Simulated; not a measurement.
# Ni5Y, r2SCAN: a self-consistent calculation at fixed positions

Program: an electronic-structure code (development build), plane waves with its own PAW datasets. The cell is a known structure type with other elements put in, then strained and with its atoms displaced. It was generated, and needn't be a real material.

## Input

Lengths are in Å, energies in eV and positions fractional. Keys for the starting density, mixing and convergence are left out.

```yaml
crystal:
  lattice:
    - [4.930709, -0.047884, 0.010549]
    - [-2.506823, 4.295471, 0.033386]
    - [0.008487, 0.035916, 3.998212]
  atoms:
    - { symbol: Ni, position: [0.306604, 0.631819, 0.002358] }
    - { symbol: Ni, position: [0.654941, 0.326552, 0.034584] }
    - { symbol: "Y", position: [0.989131, 0.041317, 0.028332] }
    - { symbol: Ni, position: [0.471495, 0.004237, 0.483402] }
    - { symbol: Ni, position: [0.526931, 0.554281, 0.501196] }
    - { symbol: Ni, position: [0.018878, 0.563066, 0.425464] }
kpoints:
  mp_grid: { grid: [4, 4, 5], shift: [0.5, 0.5, 0.5] }
magnetization:
  spin_polarized: false
scf:
  occupations: { method: gaussian, width: 0.0125 }
  lower_state_search: "off"
hamiltonian:
  pseudopotentials: { kind: paw }
  xc: r2scan
basis:
  ecutwfc: 500
```

## Result

- Free energy: -33086.3693 eV per cell, -5514.3949 eV per atom (its zero depends on the PAW datasets)
- Energy extrapolated to zero smearing: -33086.3689 eV per cell
- Valence electrons: 101
- k-points at the start of the run: 40
- Spin: not polarised

Electrons near each atom are the smooth valence density's integral over a sphere (radii in Å: Ni 1.38, Y 1.40). The spheres may overlap, only waves up to 11 Å⁻¹ are summed, and the values aren't ionic charges.

| Atom | Electrons |
|---|---|
| Ni 1 | 18.01 |
| Ni 2 | 17.88 |
| Y 3 | 8.95 |
| Ni 4 | 17.92 |
| Ni 5 | 17.82 |
| Ni 6 | 18.13 |

Long-wave Fourier components of the smooth valence density, as its integral over the cell times exp(-iG·r), in electrons:

| h k l | d, Å | Re | Im |
|---|---|---|---|
| 1 -1 0 | 4.306 | -22.5 | -2.28 |
| 0 1 0 | 4.270 | -24.2 | 6.60 |
| 1 0 0 | 4.234 | -22.1 | -3.20 |
| 0 0 1 | 3.998 | -7.01 | -13.2 |
| 0 1 1 | 2.945 | -0.36 | -7.14 |
| 1 -1 -1 | 2.937 | 7.89 | -2.18 |
| 1 0 1 | 2.926 | 8.74 | -3.84 |
| 1 -1 1 | 2.922 | -0.30 | 13.7 |
| 0 1 -1 | 2.892 | 0.35 | -16.5 |
| 1 0 -1 | 2.888 | 6.06 | 4.05 |
| 1 -2 0 | 2.486 | 14.3 | -2.43 |
| 2 -1 0 | 2.465 | 15.0 | 6.84 |
| 1 1 0 | 2.445 | 15.2 | 3.49 |
| 2 -2 0 | 2.153 | 20.0 | 16.2 |

This state isn't known to be the ground state.
